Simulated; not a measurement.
# Ag2Li2Ca, a composed functional: a self-consistent calculation at fixed positions

Program: an electronic-structure code (development build), plane waves with its own PAW datasets. The cell is a known structure type with other elements put in, at an estimated volume. It was generated, and needn't be a real material.

## Input

Lengths are in Å, energies in eV and positions fractional. Keys for the starting density, mixing and convergence are left out.

```yaml
crystal:
  lattice:
    - [0.0, 4.155514, 0.0]
    - [4.155514, 0.0, 0.0]
    - [2.077757, 2.077757, -5.244777]
  atoms:
    - { symbol: Ag, position: [0.75, 0.25, 0.5] }
    - { symbol: Ag, position: [0.25, 0.75, 0.5] }
    - { symbol: Li, position: [0.389, 0.389, 0.222] }
    - { symbol: Li, position: [0.611, 0.611, 0.778] }
    - { symbol: Ca, position: [0.0, 0.0, 0.0] }
kpoints:
  mp_grid: { grid: [3, 3, 2], shift: [0, 0, 0] }
magnetization:
  spin_polarized: false
scf:
  occupations: { method: fermi_dirac }
hamiltonian:
  pseudopotentials: { kind: paw }
  xc: { preset: r2scan0, exx: 0.063 }
basis:
  ecutwfc: 500
```

## Result

The hybrid ran on the mesh above. Its free energy and density were then corrected to a 5×5×4 mesh, by adding the change that an r2SCAN run showed between the two meshes.

- Free energy: -17439.6208 eV per cell, -3487.9242 eV per atom (its zero depends on the PAW datasets)
- Valence electrons: 54
- k-points at the start of the run: 8
- Spin: not polarised

Electrons near each atom are the smooth valence density's integral over a sphere (radii in Å: Ag 1.40, Li 1.40, Ca 1.40). The spheres may overlap, only waves up to 11 Å⁻¹ are summed, and the values aren't ionic charges.

| Atom | Electrons |
|---|---|
| Ag 1 | 18.16 |
| Ag 2 | 18.16 |
| Li 3 | 3.02 |
| Li 4 | 3.02 |
| Ca 5 | 8.38 |

Long-wave Fourier components of the smooth valence density, as its integral over the cell times exp(-iG·r), in electrons:

| h k l | d, Å | Re | Im |
|---|---|---|---|
| 0 0 1 | 5.245 | -24.3 | 0.00 |
| 0 1 0 | 3.863 | 3.41 | 0.00 |
| 0 1 1 | 3.863 | 3.41 | 0.00 |
| 1 0 0 | 3.863 | 3.41 | 0.00 |
| 1 0 1 | 3.863 | 3.41 | 0.00 |
| 1 1 1 | 2.938 | -15.8 | 0.00 |
| 1 -1 0 | 2.938 | -15.8 | 0.00 |
| 0 1 2 | 2.675 | 6.78 | 0.00 |
| 0 1 -1 | 2.675 | 6.77 | 0.00 |
| 1 0 2 | 2.675 | 6.78 | 0.00 |
| 1 0 -1 | 2.675 | 6.77 | 0.00 |
| 0 0 2 | 2.622 | 24.3 | 0.00 |
| 1 1 0 | 2.563 | 27.5 | 0.00 |
| 1 1 2 | 2.563 | 27.5 | 0.00 |

This state isn't known to be the ground state.
